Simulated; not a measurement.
# Ho8Sb8Ni8, a composed functional: a self-consistent calculation at fixed positions

Program: an electronic-structure code (development build), plane waves with its own PAW datasets. The cell is a crystal's, with a point defect. It was generated, and needn't be a real material.

## Input

Lengths are in Å, energies in eV and positions fractional. Keys for the starting density, mixing and convergence are left out.

```yaml
crystal:
  lattice:
    - [0.007895, 6.066189, 6.015868]
    - [9.031379, -3.030685, 0.009433]
    - [6.022477, 6.066044, 0.008041]
  atoms:
    - { symbol: Ho, position: [0.501716, 0.261765, 0.109999] }
    - { symbol: Ho, position: [0.489279, 0.247153, 0.626422] }
    - { symbol: Ho, position: [0.005322, 0.748843, 0.378103] }
    - { symbol: Ho, position: [0.010537, 0.744558, 0.883917] }
    - { symbol: Ho, position: [0.989521, 0.23873, 0.131182] }
    - { symbol: Ho, position: [0.011598, 0.257849, 0.603367] }
    - { symbol: Ho, position: [0.488113, 0.748655, 0.390533] }
    - { symbol: Sb, position: [0.48784, 0.756721, 0.875173] }
    - { symbol: Ni, position: [0.248883, 0.114527, 0.084742] }
    - { symbol: Ni, position: [0.228483, 0.094157, 0.574679] }
    - { symbol: Ni, position: [0.756714, 0.620989, 0.321258] }
    - { symbol: Ni, position: [0.750507, 0.631598, 0.819577] }
    - { symbol: Ni, position: [0.745669, 0.121476, 0.078895] }
    - { symbol: Ni, position: [0.740524, 0.123315, 0.554561] }
    - { symbol: Ni, position: [0.249077, 0.635137, 0.3238] }
    - { symbol: Ni, position: [0.255068, 0.619167, 0.810311] }
    - { symbol: Sb, position: [0.004628, 0.998776, 0.008597] }
    - { symbol: Sb, position: [0.991014, 0.994576, 0.495676] }
    - { symbol: Sb, position: [0.50119, 0.498422, 0.247923] }
    - { symbol: Sb, position: [0.488133, 0.497017, 0.743044] }
    - { symbol: Ho, position: [0.519705, 0.012706, 0.994738] }
    - { symbol: Sb, position: [0.503431, 0.990567, 0.505357] }
    - { symbol: Sb, position: [0.010863, 0.495521, 0.259719] }
    - { symbol: Sb, position: [0.995563, 0.495952, 0.746957] }
kpoints:
  mp_grid: { grid: [3, 3, 3], shift: [0.5, 0.0, 0.5] }
magnetization:
  spin_polarized: false
scf:
  occupations: { method: fermi_dirac }
  lower_state_search: "off"
hamiltonian:
  pseudopotentials: { kind: paw }
  xc:
    exchange: { pbe: { weight: 1.0, kappa: 0.777, mu: 0.2622 } }
    correlation: lyp
basis:
  ecutwfc: 420
```

## Result

- Free energy: -189855.8252 eV per cell, -7910.6594 eV per atom (its zero depends on the PAW datasets)
- Energy extrapolated to zero smearing: -189853.3809 eV per cell
- Valence electrons: 432
- k-points at the start of the run: 14
- Spin: not polarised

Electrons near each atom are the smooth valence density's integral over a sphere (radii in Å: Ho 1.40, Sb 1.40, Ni 1.38). The spheres may overlap, only waves up to 11 Å⁻¹ are summed, and the values aren't ionic charges.

| Atom | Electrons |
|---|---|
| Ho 1 | 19.38 |
| Ho 2 | 19.32 |
| Ho 3 | 19.42 |
| Ho 4 | 19.35 |
| Ho 5 | 19.40 |
| Ho 6 | 19.32 |
| Ho 7 | 19.43 |
| Sb 8 | 13.33 |
| Ni 9 | 18.22 |
| Ni 10 | 18.02 |
| Ni 11 | 18.07 |
| Ni 12 | 18.05 |
| Ni 13 | 18.16 |
| Ni 14 | 18.19 |
| Ni 15 | 18.18 |
| Ni 16 | 18.22 |
| Sb 17 | 13.49 |
| Sb 18 | 13.55 |
| Sb 19 | 13.45 |
| Sb 20 | 13.50 |
| Ho 21 | 19.43 |
| Sb 22 | 13.60 |
| Sb 23 | 13.52 |
| Sb 24 | 13.52 |

Long-wave Fourier components of the smooth valence density, as its integral over the cell times exp(-iG·r), in electrons:

| h k l | d, Å | Re | Im |
|---|---|---|---|
| 1 0 1 | 7.307 | -1.34 | 0.32 |
| 0 1 1 | 7.262 | 5.56 | -11.1 |
| 0 1 0 | 6.970 | 8.34 | -2.66 |
| 1 -1 0 | 6.962 | -10.8 | -4.70 |
| 1 0 0 | 6.014 | 1.47 | -3.75 |
| 0 0 1 | 5.539 | -4.46 | -6.71 |
| 1 1 1 | 5.531 | -9.25 | 4.84 |
| 1 -1 1 | 4.666 | 1.25 | -8.86 |
| 0 2 1 | 4.638 | 2.70 | 3.03 |
| 1 1 2 | 4.274 | -10.2 | 0.15 |
| 1 -2 0 | 4.272 | -11.4 | 2.40 |
| 2 -1 1 | 4.091 | 2.00 | 6.38 |
| 2 0 1 | 4.078 | 1.11 | -2.37 |
| 1 -2 -1 | 4.067 | -15.2 | 0.42 |

This state isn't known to be the ground state.
